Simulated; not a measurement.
# KDySe2, PBE +U with spin-orbit coupling: a self-consistent calculation at fixed positions

Program: an electronic-structure code (development build), plane waves with its own PAW datasets. The cell is a known structure type with other elements put in, at an estimated volume. It was generated, and needn't be a real material.

## Input

Lengths are in Å, energies in eV and positions fractional. Keys for the starting density, mixing and convergence are left out.

```yaml
crystal:
  lattice:
    - [2.09712, 3.632319, 0.0]
    - [-2.09712, 3.632319, 0.0]
    - [-2.09712, 1.21077, 7.718862]
  atoms:
    - { symbol: K, position: [0.5, 0.0, 0.5] }
    - { symbol: Dy, position: [0.0, 0.0, 0.0], spin: 5, spin_axis: [0.5, 0.86603, 0.0] }
    - { symbol: Se, position: [0.2653, 0.4694, 0.7959] }
    - { symbol: Se, position: [0.7347, 0.5306, 0.2041] }
kpoints:
  mp_grid: { grid: [5, 5, 3], shift: [0.0, 0.5, 0.0] }
magnetization:
  noncollinear: true
  spin_orbit: true
scf:
  occupations: { method: fermi_dirac }
hamiltonian:
  pseudopotentials: { kind: paw_fr }
  xc: pbe
  hubbard:
    projectors: all-electron-ortho-atomic
    sites: [{ species: Dy, l: f, u: 6.08, j: 0.72 }]
basis:
  ecutwfc: 420
```

## Result

- Free energy: -23100.7523 eV per cell, -5775.1881 eV per atom (its zero depends on the PAW datasets)
- Energy extrapolated to zero smearing: -23100.7516 eV per cell
- Valence electrons: 61
- k-points at the start of the run: 38
- Spin: spinor wavefunctions
- Total spin moment of the cell: about (2.1, 3.6, 0.0) μB

Electrons near each atom are the smooth valence density's integral over a sphere (radii in Å: K 1.40, Dy 1.40, Se 1.40). The spheres may overlap, only waves up to 11 Å⁻¹ are summed, and the values aren't ionic charges. The spin moments are the program's own, under a smooth weight round each atom that overlaps its neighbours', so an atom can show some of a neighbour's spin and they needn't add up to the total.

| Atom | Electrons | Spin moment (x, y, z), μB |
|---|---|---|
| K 1 | 7.83 | 0.00, 0.00, 0.00 |
| Dy 2 | 17.62 | 2.03, 3.49, -0.01 |
| Se 3 | 15.11 | 0.00, -0.01, 0.00 |
| Se 4 | 15.11 | 0.00, -0.01, 0.00 |

Eigenvalues of the Hubbard occupation matrices (spin and orbital together):

- Dy 2 4f: 0.00 0.00 0.01 0.02 0.03 1.00 1.00 1.00 1.00 1.00 1.00 1.00 1.00 1.00

Long-wave Fourier components of the smooth valence density, as its integral over the cell times exp(-iG·r), in electrons:

| h k l | d, Å | Re | Im |
|---|---|---|---|
| 0 0 1 | 7.719 | 18.8 | 0.00 |
| 0 0 2 | 3.859 | -0.59 | 0.00 |
| 1 1 0 | 3.588 | 5.76 | 0.00 |
| 1 0 0 | 3.588 | 5.76 | 0.00 |
| 0 1 1 | 3.588 | 5.76 | 0.00 |
| 1 0 -1 | 3.466 | -4.10 | 0.00 |
| 0 1 0 | 3.466 | -4.10 | 0.00 |
| 1 1 1 | 3.466 | -4.10 | 0.00 |
| 1 1 -1 | 3.077 | 38.5 | 0.00 |
| 0 1 2 | 3.077 | 38.5 | 0.00 |
| 1 0 1 | 3.077 | 38.5 | 0.00 |
| 1 0 -2 | 2.858 | -2.59 | 0.00 |
| 0 1 -1 | 2.858 | -2.58 | 0.00 |
| 1 1 2 | 2.858 | -2.59 | 0.00 |

This state isn't known to be the ground state. An open f shell has many self-consistent states, and a run often ends in a higher one.
